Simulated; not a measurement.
# Si4Ir4, a composed functional: a self-consistent calculation at fixed positions

Program: an electronic-structure code (development build), plane waves with its own PAW datasets. The cell is a known structure type with other elements put in, at an estimated volume. It was generated, and needn't be a real material.

## Input

Lengths are in Å, energies in eV and positions fractional. Keys for the starting density, mixing and convergence are left out.

```yaml
crystal:
  lattice:
    - [4.69327099, 0.0, 0.0]
    - [0.0, 4.69327099, 0.0]
    - [0.0, 0.0, 4.69327099]
  atoms:
    - { symbol: Si, position: [0.84, 0.84, 0.84] }
    - { symbol: Si, position: [0.66, 0.16, 0.34] }
    - { symbol: Si, position: [0.34, 0.66, 0.16] }
    - { symbol: Si, position: [0.16, 0.34, 0.66] }
    - { symbol: Ir, position: [0.14, 0.14, 0.14] }
    - { symbol: Ir, position: [0.36, 0.86, 0.64] }
    - { symbol: Ir, position: [0.64, 0.36, 0.86] }
    - { symbol: Ir, position: [0.86, 0.64, 0.36] }
kpoints:
  mp_grid: { grid: [4, 4, 4], shift: [0.5, 0.5, 0.5] }
magnetization:
  spin_polarized: false
scf:
  occupations: { method: fermi_dirac }
  lower_state_search: "off"
hamiltonian:
  pseudopotentials: { kind: paw }
  xc: { exchange: { pbe: 0.23, slater: 0.77 }, correlation: lyp }
basis:
  ecutwfc: 420
```

## Result

- Free energy: -48994.3045 eV per cell, -6124.2881 eV per atom (its zero depends on the PAW datasets)
- Energy extrapolated to zero smearing: -48994.2863 eV per cell
- Valence electrons: 84
- k-points at the start of the run: 4
- Spin: not polarised

Electrons near each atom are the smooth valence density's integral over a sphere (radii in Å: Si 1.40, Ir 1.40). The spheres may overlap, only waves up to 11 Å⁻¹ are summed, and the values aren't ionic charges.

| Atom | Electrons |
|---|---|
| Si 1 | 4.04 |
| Si 2 | 4.04 |
| Si 3 | 4.04 |
| Si 4 | 4.04 |
| Ir 5 | 16.46 |
| Ir 6 | 16.46 |
| Ir 7 | 16.46 |
| Ir 8 | 16.46 |

Long-wave Fourier components of the smooth valence density, as the integral over the cell of the density times exp(-iG·r), in electrons:

| h k l | d, Å | Re | Im |
|---|---|---|---|
| 0 1 1 | 3.319 | 0.00 | -19.0 |
| 0 1 -1 | 3.319 | 0.00 | -19.0 |
| 1 0 1 | 3.319 | 0.00 | -19.0 |
| 1 0 -1 | 3.319 | 0.00 | 19.0 |
| 1 1 0 | 3.319 | 0.00 | -19.0 |
| 1 -1 0 | 3.319 | 0.00 | -19.0 |
| 1 1 1 | 2.710 | 9.75 | 14.5 |
| 1 1 -1 | 2.710 | 9.75 | -14.5 |
| 1 -1 1 | 2.710 | 9.75 | -14.5 |
| 1 -1 -1 | 2.710 | 9.75 | 14.5 |
| 0 0 2 | 2.347 | -6.21 | 0.00 |
| 0 2 0 | 2.347 | -6.21 | 0.00 |
| 2 0 0 | 2.347 | -6.21 | 0.00 |
| 0 1 2 | 2.099 | 0.00 | -15.3 |

This state isn't known to be the ground state.
